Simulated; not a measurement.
# Au2Ge2Ca, PBE: a self-consistent calculation at fixed positions

Program: an electronic-structure code (development build), plane waves with its own PAW datasets. The cell is a known structure type with other elements put in, at an estimated volume. It was generated, and needn't be a real material.

## Input

Lengths are in Å, energies in eV and positions fractional. Keys for the starting density, mixing and convergence are left out.

```yaml
crystal:
  lattice:
    - [0.0, 4.314796, 0.0]
    - [4.314796, 0.0, 0.0]
    - [2.157398, 2.157398, -5.445811]
  atoms:
    - { symbol: Au, position: [0.75, 0.25, 0.5] }
    - { symbol: Au, position: [0.25, 0.75, 0.5] }
    - { symbol: Ge, position: [0.389, 0.389, 0.222] }
    - { symbol: Ge, position: [0.611, 0.611, 0.778] }
    - { symbol: Ca, position: [0.0, 0.0, 0.0] }
kpoints:
  mp_grid: { grid: [5, 5, 4], shift: [0.5, 0.5, 0.0] }
magnetization:
  spin_polarized: false
scf:
  occupations: { method: fermi_dirac }
  lower_state_search: "off"
hamiltonian:
  pseudopotentials: { kind: paw }
  xc: pbe
basis:
  ecutwfc: 420
```

## Result

- Free energy: -36707.6387 eV per cell, -7341.5277 eV per atom (its zero depends on the PAW datasets)
- Energy extrapolated to zero smearing: -36707.6136 eV per cell
- Valence electrons: 76
- k-points at the start of the run: 33
- Spin: not polarised

Electrons near each atom are the smooth valence density's integral over a sphere (radii in Å: Au 1.40, Ge 1.40, Ca 1.40). The spheres may overlap, only waves up to 11 Å⁻¹ are summed, and the values aren't ionic charges.

| Atom | Electrons |
|---|---|
| Au 1 | 17.92 |
| Au 2 | 17.92 |
| Ge 3 | 13.12 |
| Ge 4 | 13.12 |
| Ca 5 | 8.41 |

Long-wave Fourier components of the smooth valence density, as its integral over the cell times exp(-iG·r), in electrons:

| h k l | d, Å | Re | Im |
|---|---|---|---|
| 0 0 1 | 5.446 | -20.2 | 0.00 |
| 0 1 0 | 4.011 | -10.2 | 0.00 |
| 0 1 1 | 4.011 | -10.2 | 0.00 |
| 1 0 0 | 4.011 | -10.2 | 0.00 |
| 1 0 1 | 4.011 | -10.2 | 0.00 |
| 1 1 1 | 3.051 | 1.33 | 0.00 |
| 1 -1 0 | 3.051 | 1.33 | 0.00 |
| 0 1 2 | 2.778 | 14.3 | 0.00 |
| 0 1 -1 | 2.778 | 14.3 | 0.00 |
| 1 0 2 | 2.778 | 14.3 | 0.00 |
| 1 0 -1 | 2.778 | 14.3 | 0.00 |
| 0 0 2 | 2.723 | 9.27 | 0.00 |
| 1 1 0 | 2.662 | 29.0 | 0.00 |
| 1 1 2 | 2.662 | 29.0 | 0.00 |

This state isn't known to be the ground state.
